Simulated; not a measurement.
# Sn3F6, PBE: a self-consistent calculation at fixed positions

Program: an electronic-structure code (development build), plane waves with its own PAW datasets. The cell is a known structure type with other elements put in, at an estimated volume. It was generated, and needn't be a real material.

## Input

Lengths are in Å, energies in eV and positions fractional. Keys for the starting density, mixing and convergence are left out.

```yaml
crystal:
  lattice:
    - [2.917226, 5.052778, 0.0]
    - [-2.917226, 5.052778, 0.0]
    - [0.0, 0.0, 6.40599]
  atoms:
    - { symbol: Sn, position: [0.5, 0.5, 0.0] }
    - { symbol: Sn, position: [0.5, 0.0, 0.33333] }
    - { symbol: Sn, position: [0.0, 0.5, 0.66667] }
    - { symbol: F, position: [0.211, 0.211, 0.5] }
    - { symbol: F, position: [0.789, 0.422, 0.83333] }
    - { symbol: F, position: [0.578, 0.211, 0.16667] }
    - { symbol: F, position: [0.789, 0.789, 0.5] }
    - { symbol: F, position: [0.211, 0.578, 0.83333] }
    - { symbol: F, position: [0.422, 0.789, 0.16667] }
kpoints:
  mp_grid: { grid: [4, 4, 3], shift: [0.0, 0.0, 0.0] }
magnetization:
  spin_polarized: false
scf:
  occupations: { method: fermi_dirac }
  lower_state_search: "off"
hamiltonian:
  pseudopotentials: { kind: paw }
  xc: pbe
basis:
  ecutwfc: 420
```

## Result

- Free energy: -22909.8649 eV per cell, -2545.5405 eV per atom (its zero depends on the PAW datasets)
- Energy extrapolated to zero smearing: -22909.8473 eV per cell
- Valence electrons: 84
- k-points at the start of the run: 8
- Spin: not polarised

Electrons near each atom are the smooth valence density's integral over a sphere (radii in Å: Sn 1.40, F 0.96). The spheres may overlap, only waves up to 11 Å⁻¹ are summed, and the values aren't ionic charges.

| Atom | Electrons |
|---|---|
| Sn 1 | 13.59 |
| Sn 2 | 13.59 |
| Sn 3 | 13.59 |
| F 4 | 6.92 |
| F 5 | 6.92 |
| F 6 | 6.92 |
| F 7 | 6.92 |
| F 8 | 6.92 |
| F 9 | 6.92 |

Long-wave Fourier components of the smooth valence density, as its integral over the cell times exp(-iG·r), in electrons:

| h k l | d, Å | Re | Im |
|---|---|---|---|
| 0 1 0 | 5.053 | -16.1 | 0.00 |
| 1 0 0 | 5.053 | -16.1 | 0.00 |
| 1 1 0 | 5.053 | -16.1 | 0.00 |
| 0 1 1 | 3.967 | -16.7 | -28.9 |
| 0 1 -1 | 3.967 | -16.7 | 28.9 |
| 1 0 1 | 3.967 | -16.7 | 28.9 |
| 1 0 -1 | 3.967 | -16.7 | -28.9 |
| 1 1 1 | 3.967 | 33.3 | 0.00 |
| 1 1 -1 | 3.967 | 33.3 | 0.00 |
| 1 2 0 | 2.917 | -11.6 | 0.00 |
| 1 -1 0 | 2.917 | -11.6 | 0.00 |
| 2 1 0 | 2.917 | -11.6 | 0.00 |
| 0 1 2 | 2.705 | -1.65 | 2.86 |
| 0 1 -2 | 2.705 | -1.65 | -2.86 |

This state isn't known to be the ground state.
